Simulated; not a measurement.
# La2F6, r2SCAN: a self-consistent calculation at fixed positions

Program: an electronic-structure code (development build), plane waves with its own PAW datasets. The cell matches entry 9009994 of the Crystallography Open Database, at 0.963 times its volume per atom.

## Input

Lengths are in Å, energies in eV and positions fractional. Keys for the starting density, mixing and convergence are left out.

```yaml
crystal:
  lattice:
    - [4.09616777, 0.0, 0.0]
    - [-2.04808388, 3.54738201, 0.0]
    - [0.0, 0.0, 7.2621065]
  atoms:
    - { symbol: La, position: [0.33333, 0.66667, 0.25] }
    - { symbol: La, position: [0.66666, 0.33333, 0.75] }
    - { symbol: F, position: [0.0, 0.0, 0.25] }
    - { symbol: F, position: [0.0, 0.0, 0.75] }
    - { symbol: F, position: [0.33333, 0.66667, 0.57] }
    - { symbol: F, position: [0.66666, 0.33333, 0.07] }
    - { symbol: F, position: [0.33333, 0.66667, 0.93] }
    - { symbol: F, position: [0.66667, 0.33334, 0.43] }
kpoints:
  mp_grid: { grid: [5, 5, 3], shift: [0.0, 0.0, 0.5] }
magnetization:
  spin_polarized: false
scf:
  occupations: { method: fermi_dirac }
  lower_state_search: "off"
hamiltonian:
  pseudopotentials: { kind: paw }
  xc: r2scan
basis:
  ecutwfc: 500
```

## Result

- Free energy: -17406.1734 eV per cell, -2175.7717 eV per atom (its zero depends on the PAW datasets)
- Energy extrapolated to zero smearing: -17406.1734 eV per cell
- Valence electrons: 64
- k-points at the start of the run: 10
- Spin: not polarised

Electrons near each atom are the smooth valence density's integral over a sphere (radii in Å: La 1.40, F 0.96). The spheres may overlap, only waves up to 11 Å⁻¹ are summed, and the values aren't ionic charges.

| Atom | Electrons |
|---|---|
| La 1 | 8.13 |
| La 2 | 8.13 |
| F 3 | 6.80 |
| F 4 | 6.80 |
| F 5 | 6.77 |
| F 6 | 6.77 |
| F 7 | 6.77 |
| F 8 | 6.77 |

Long-wave Fourier components of the smooth valence density, as its integral over the cell times exp(-iG·r), in electrons:

| h k l | d, Å | Re | Im |
|---|---|---|---|
| 0 0 2 | 3.631 | -7.12 | 0.00 |
| 0 1 0 | 3.547 | -5.15 | 0.00 |
| 1 0 0 | 3.547 | -5.15 | 0.00 |
| 1 -1 0 | 3.547 | -5.15 | 0.00 |
| 0 1 1 | 3.187 | -0.77 | 0.00 |
| 0 1 -1 | 3.187 | 0.77 | 0.00 |
| 1 0 1 | 3.187 | 0.77 | 0.00 |
| 1 0 -1 | 3.187 | -0.77 | 0.00 |
| 1 -1 1 | 3.187 | -0.77 | 0.00 |
| 1 -1 -1 | 3.187 | 0.77 | 0.00 |
| 0 1 2 | 2.537 | -13.4 | 0.00 |
| 0 1 -2 | 2.537 | -13.4 | 0.00 |
| 1 0 2 | 2.537 | -13.4 | 0.00 |
| 1 0 -2 | 2.537 | -13.4 | 0.00 |

This state isn't known to be the ground state.
